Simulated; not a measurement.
# Au4CeLu, a composed functional: a self-consistent calculation at fixed positions

Program: an electronic-structure code (development build), plane waves with its own PAW datasets. The cell is a known structure type with other elements put in, then strained and with its atoms displaced. It was generated, and needn't be a real material.

## Input

Lengths are in Å, energies in eV and positions fractional. Keys for the starting density, mixing and convergence are left out.

```yaml
crystal:
  lattice:
    - [-0.028799, 3.855432, 3.887575]
    - [3.878518, -0.084201, 3.942978]
    - [3.808326, 3.840642, -0.014009]
  atoms:
    - { symbol: Au, position: [0.602417, 0.669135, 0.557452] }
    - { symbol: Au, position: [0.114513, 0.646808, 0.620489] }
    - { symbol: Au, position: [0.676139, 0.584557, 0.114384] }
    - { symbol: Au, position: [0.617693, 0.145042, 0.575824] }
    - { symbol: Ce, position: [0.251743, 0.292287, 0.210095] }
    - { symbol: Lu, position: [0.992446, 0.044905, 0.967948] }
kpoints:
  mp_grid: { grid: [4, 4, 4], shift: [0.0, 0.0, 0.5] }
magnetization:
  spin_polarized: false
scf:
  occupations: { method: fermi_dirac }
  lower_state_search: standard
hamiltonian:
  pseudopotentials: { kind: paw }
  xc: { exchange: r2scan, correlation: pbe }
basis:
  ecutwfc: 500
```

## Result

- Free energy: -73978.7141 eV per cell, -12329.7857 eV per atom (its zero depends on the PAW datasets)
- Energy extrapolated to zero smearing: -73978.5885 eV per cell
- Valence electrons: 113
- k-points at the start of the run: 32
- Spin: not polarised

Electrons near each atom are the smooth valence density's integral over a sphere (radii in Å: Au 1.40, Ce 1.40, Lu 1.40). The spheres may overlap, only waves up to 11 Å⁻¹ are summed, and the values aren't ionic charges.

| Atom | Electrons |
|---|---|
| Au 1 | 18.16 |
| Au 2 | 18.12 |
| Au 3 | 18.25 |
| Au 4 | 18.11 |
| Ce 5 | 9.40 |
| Lu 6 | 22.83 |

Long-wave Fourier components of the smooth valence density, as its integral over the cell times exp(-iG·r), in electrons:

| h k l | d, Å | Re | Im |
|---|---|---|---|
| 0 1 0 | 4.572 | -2.62 | 8.08 |
| 1 0 0 | 4.487 | 1.73 | 16.4 |
| 0 0 1 | 4.463 | -5.28 | 9.61 |
| 1 1 1 | 4.442 | -1.92 | -13.7 |
| 1 1 0 | 3.922 | 11.9 | -2.67 |
| 1 0 1 | 3.889 | 27.3 | 5.82 |
| 0 1 1 | 3.857 | 6.37 | -2.22 |
| 0 1 -1 | 2.786 | 16.3 | -15.9 |
| 1 -1 0 | 2.774 | 16.8 | 0.69 |
| 1 2 1 | 2.764 | 18.6 | -6.62 |
| 2 1 1 | 2.737 | 19.9 | -5.11 |
| 1 0 -1 | 2.736 | 19.6 | -5.52 |
| 1 1 2 | 2.704 | 20.5 | 1.10 |
| 1 2 0 | 2.383 | 27.9 | 6.02 |

This state isn't known to be the ground state.
